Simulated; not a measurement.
# Ag2N2Mn6, PBE: a self-consistent calculation at fixed positions

Program: an electronic-structure code (development build), plane waves with its own PAW datasets. The cell is disordered. It was generated, and needn't be a real material.

## Input

Lengths are in Å, energies in eV and positions fractional. Keys for the starting density, mixing and convergence are left out.

```yaml
crystal:
  lattice:
    - [5.191349, 0.945566, -0.679612]
    - [0.651757, 5.526749, 0.232652]
    - [-0.269818, -0.326028, 5.158575]
  atoms:
    - { symbol: Ag, position: [0.449123, 0.091253, 0.887937] }
    - { symbol: Ag, position: [0.633755, 0.26085, 0.51322] }
    - { symbol: "N", position: [0.220018, 0.220967, 0.499665] }
    - { symbol: "N", position: [0.954486, 0.012105, 0.790342] }
    - { symbol: Mn, position: [0.79198, 0.517154, 0.198637] }
    - { symbol: Mn, position: [0.194838, 0.609493, 0.530155] }
    - { symbol: Mn, position: [0.289103, 0.55313, 0.029157] }
    - { symbol: Mn, position: [0.418799, 0.890221, 0.321459] }
    - { symbol: Mn, position: [0.9169, 0.929928, 0.178801] }
    - { symbol: Mn, position: [0.767175, 0.684156, 0.723018] }
  symmetry: { detect: false, time_reversal: true }
kpoints:
  mp_grid: { grid: [4, 4, 4], shift: [0.0, 0.5, 0.5] }
magnetization:
  spin_polarized: true
scf:
  occupations: { method: fermi_dirac }
  lower_state_search: "off"
hamiltonian:
  pseudopotentials: { kind: paw }
  xc: pbe
total_charge: 1
basis:
  ecutwfc: 420
```

## Result

- Free energy: -39347.2511 eV per cell, -3934.7251 eV per atom (its zero depends on the PAW datasets)
- Energy extrapolated to zero smearing: -39347.0926 eV per cell
- Valence electrons: 137
- k-points at the start of the run: 32
- Spin: collinear
- Total spin moment of the cell: about 0.8 μB

Electrons near each atom are the smooth valence density's integral over a sphere (radii in Å: Ag 1.40, N 1.02, Mn 1.40). The spheres may overlap, only waves up to 11 Å⁻¹ are summed, and the values aren't ionic charges. The spin moments are the program's own, from other spheres that don't overlap.

| Atom | Electrons | Spin moment, μB |
|---|---|---|
| Ag 1 | 18.20 | 0.02 |
| Ag 2 | 18.25 | -0.03 |
| N 3 | 4.56 | 0.11 |
| N 4 | 4.46 | -0.12 |
| Mn 5 | 14.19 | -3.50 |
| Mn 6 | 14.42 | -2.79 |
| Mn 7 | 14.18 | 3.54 |
| Mn 8 | 14.45 | -2.79 |
| Mn 9 | 14.34 | 2.96 |
| Mn 10 | 14.19 | 3.36 |

Long-wave Fourier components of the smooth valence density, as its integral over the cell times exp(-iG·r), in electrons:

| h k l | d, Å | Re | Im |
|---|---|---|---|
| 0 1 0 | 5.336 | -0.91 | 9.97 |
| 0 0 1 | 5.080 | -5.17 | -6.73 |
| 1 0 0 | 5.007 | -15.2 | 4.67 |
| 1 1 0 | 4.317 | -5.29 | 18.0 |
| 1 0 -1 | 3.961 | 1.86 | 2.52 |
| 0 1 1 | 3.733 | 14.1 | 6.77 |
| 0 1 -1 | 3.628 | -1.42 | 5.41 |
| 1 1 -1 | 3.544 | 2.25 | 13.9 |
| 1 0 1 | 3.269 | 2.32 | -9.29 |
| 1 -1 0 | 3.221 | -13.0 | -15.5 |
| 1 1 1 | 3.083 | -19.5 | -12.1 |
| 1 -1 -1 | 2.910 | 10.1 | -1.98 |
| 1 2 0 | 2.696 | -0.53 | -7.39 |
| 0 2 0 | 2.668 | 13.5 | -18.2 |

This state isn't known to be the ground state.
